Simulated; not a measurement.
# NaGdS2, r2SCAN0: a self-consistent calculation at fixed positions

Program: an electronic-structure code (development build), plane waves with its own PAW datasets. The cell is strained, with displaced atoms. It was generated, and needn't be a real material.

## Input

Lengths are in Å, energies in eV and positions fractional. Keys for the starting density, mixing and convergence are left out.

```yaml
crystal:
  lattice:
    - [2.057549, -3.488229, -0.021104]
    - [-2.025118, 1.221692, 6.576675]
    - [-1.979187, -3.442986, -0.024927]
  atoms:
    - { symbol: Na, position: [0.911992, 0.032495, 0.098147] }
    - { symbol: Gd, position: [0.009654, 0.499042, 0.533677], spin: 7.0 }
    - { symbol: S, position: [0.447834, 0.749346, 0.666648] }
    - { symbol: S, position: [0.485327, 0.287801, 0.322138] }
kpoints:
  mp_grid: { grid: [3, 2, 3], shift: [0, 0, 0] }
magnetization:
  spin_polarized: true
scf:
  occupations: { method: fermi_dirac }
hamiltonian:
  pseudopotentials: { kind: paw }
  xc: r2scan0
basis:
  ecutwfc: 500
```

## Result

The hybrid ran on the mesh above. Its free energy and density were then corrected to a 5×3×5 mesh, by adding the change that an r2SCAN run showed between the two meshes.

- Free energy: -12651.0810 eV per cell, -3162.7703 eV per atom (its zero depends on the PAW datasets)
- Valence electrons: 39
- k-points at the start of the run: 10
- Spin: collinear
- Total spin moment of the cell: about 7.0 μB

Electrons near each atom are the smooth valence density's integral over a sphere (radii in Å: Na 1.40, Gd 1.40, S 1.32). The spheres may overlap, only waves up to 11 Å⁻¹ are summed, and the values aren't ionic charges. The spin moments are the program's own, from other spheres that don't overlap.

| Atom | Electrons | Spin moment, μB |
|---|---|---|
| Na 1 | 8.34 | 0.00 |
| Gd 2 | 15.79 | 6.92 |
| S 3 | 5.52 | -0.04 |
| S 4 | 5.51 | -0.04 |

Long-wave Fourier components of the smooth valence density, as the integral over the cell of the density times exp(-iG·r), in electrons:

| h k l | d, Å | Re | Im |
|---|---|---|---|
| 0 1 0 | 6.571 | -8.70 | -1.56 |
| 1 -1 0 | 3.470 | -6.44 | 5.62 |
| 0 0 1 | 3.407 | -8.67 | -1.76 |
| 1 0 1 | 3.405 | -0.30 | 3.59 |
| 1 0 0 | 3.312 | 10.9 | 1.61 |
| 0 2 0 | 3.285 | 11.6 | -1.18 |
| 1 -1 1 | 3.282 | 12.4 | -4.14 |
| 0 1 1 | 3.251 | 10.5 | -6.91 |
| 1 -2 0 | 2.872 | 18.2 | 6.79 |
| 0 1 -1 | 2.840 | 20.3 | 4.05 |
| 1 1 1 | 2.817 | 19.1 | -3.79 |
| 1 1 0 | 2.620 | -2.20 | 2.77 |
| 1 -2 1 | 2.620 | -4.18 | 4.09 |
| 0 2 1 | 2.587 | -2.99 | -4.07 |

This state isn't known to be the ground state. The atoms' spin moments are those before the correction to the finer mesh.
